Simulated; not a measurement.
# O4Sn2Be2, PBE: a self-consistent calculation at fixed positions

Program: an electronic-structure code (development build), plane waves with its own PAW datasets. The cell is a known structure type with other elements put in, then strained and with its atoms displaced. It was generated, and needn't be a real material.

## Input

Lengths are in Å, energies in eV and positions fractional. Keys for the starting density, mixing and convergence are left out.

```yaml
crystal:
  lattice:
    - [1.521009, 2.606898, -0.003428]
    - [-1.518005, 2.605164, -0.000566]
    - [-0.010769, -0.008678, 11.389298]
  atoms:
    - { symbol: O, position: [0.277392, 0.305924, 0.441517] }
    - { symbol: O, position: [0.69267, 0.653723, 0.947957] }
    - { symbol: O, position: [0.312562, 0.382038, 0.049587] }
    - { symbol: O, position: [0.624391, 0.722639, 0.558115] }
    - { symbol: Sn, position: [0.628247, 0.732803, 0.23472] }
    - { symbol: Sn, position: [0.368984, 0.395365, 0.739672] }
    - { symbol: Be, position: [0.056792, 0.976665, 0.458815] }
    - { symbol: Be, position: [0.980662, 0.912812, 0.975524] }
kpoints:
  mp_grid: { grid: [7, 7, 2], shift: [0.5, 0.0, 0.0] }
magnetization:
  spin_polarized: false
scf:
  occupations: { method: fermi_dirac }
  lower_state_search: "off"
hamiltonian:
  pseudopotentials: { kind: paw }
  xc: pbe
basis:
  ecutwfc: 420
```

## Result

- Free energy: -14498.2689 eV per cell, -1812.2836 eV per atom (its zero depends on the PAW datasets)
- Energy extrapolated to zero smearing: -14498.2038 eV per cell
- Valence electrons: 56
- k-points at the start of the run: 50
- Spin: not polarised

Electrons near each atom are the smooth valence density's integral over a sphere (radii in Å: O 0.95, Sn 1.40, Be 1.31). The spheres may overlap, only waves up to 11 Å⁻¹ are summed, and the values aren't ionic charges.

| Atom | Electrons |
|---|---|
| O 1 | 5.72 |
| O 2 | 5.71 |
| O 3 | 5.59 |
| O 4 | 5.50 |
| Sn 5 | 12.16 |
| Sn 6 | 12.13 |
| Be 7 | 3.62 |
| Be 8 | 4.09 |

Long-wave Fourier components of the smooth valence density, as its integral over the cell times exp(-iG·r), in electrons:

| h k l | d, Å | Re | Im |
|---|---|---|---|
| 0 0 1 | 11.389 | 0.64 | -0.07 |
| 0 0 2 | 5.695 | -3.26 | -2.53 |
| 0 0 3 | 3.796 | 0.49 | -0.25 |
| 0 0 4 | 2.847 | 18.6 | 5.60 |
| 1 0 0 | 2.627 | -15.7 | -1.31 |
| 0 1 0 | 2.624 | -13.2 | 3.76 |
| 1 1 0 | 2.606 | -12.9 | 0.97 |
| 1 0 -1 | 2.561 | -4.93 | 2.80 |
| 1 0 1 | 2.558 | 5.63 | 1.41 |
| 0 1 1 | 2.558 | 3.73 | -2.81 |
| 0 1 -1 | 2.557 | -9.20 | 5.88 |
| 1 1 -1 | 2.541 | 9.48 | -4.12 |
| 1 1 1 | 2.539 | -6.78 | 6.09 |
| 1 0 -2 | 2.387 | 4.17 | -3.70 |

This state isn't known to be the ground state.
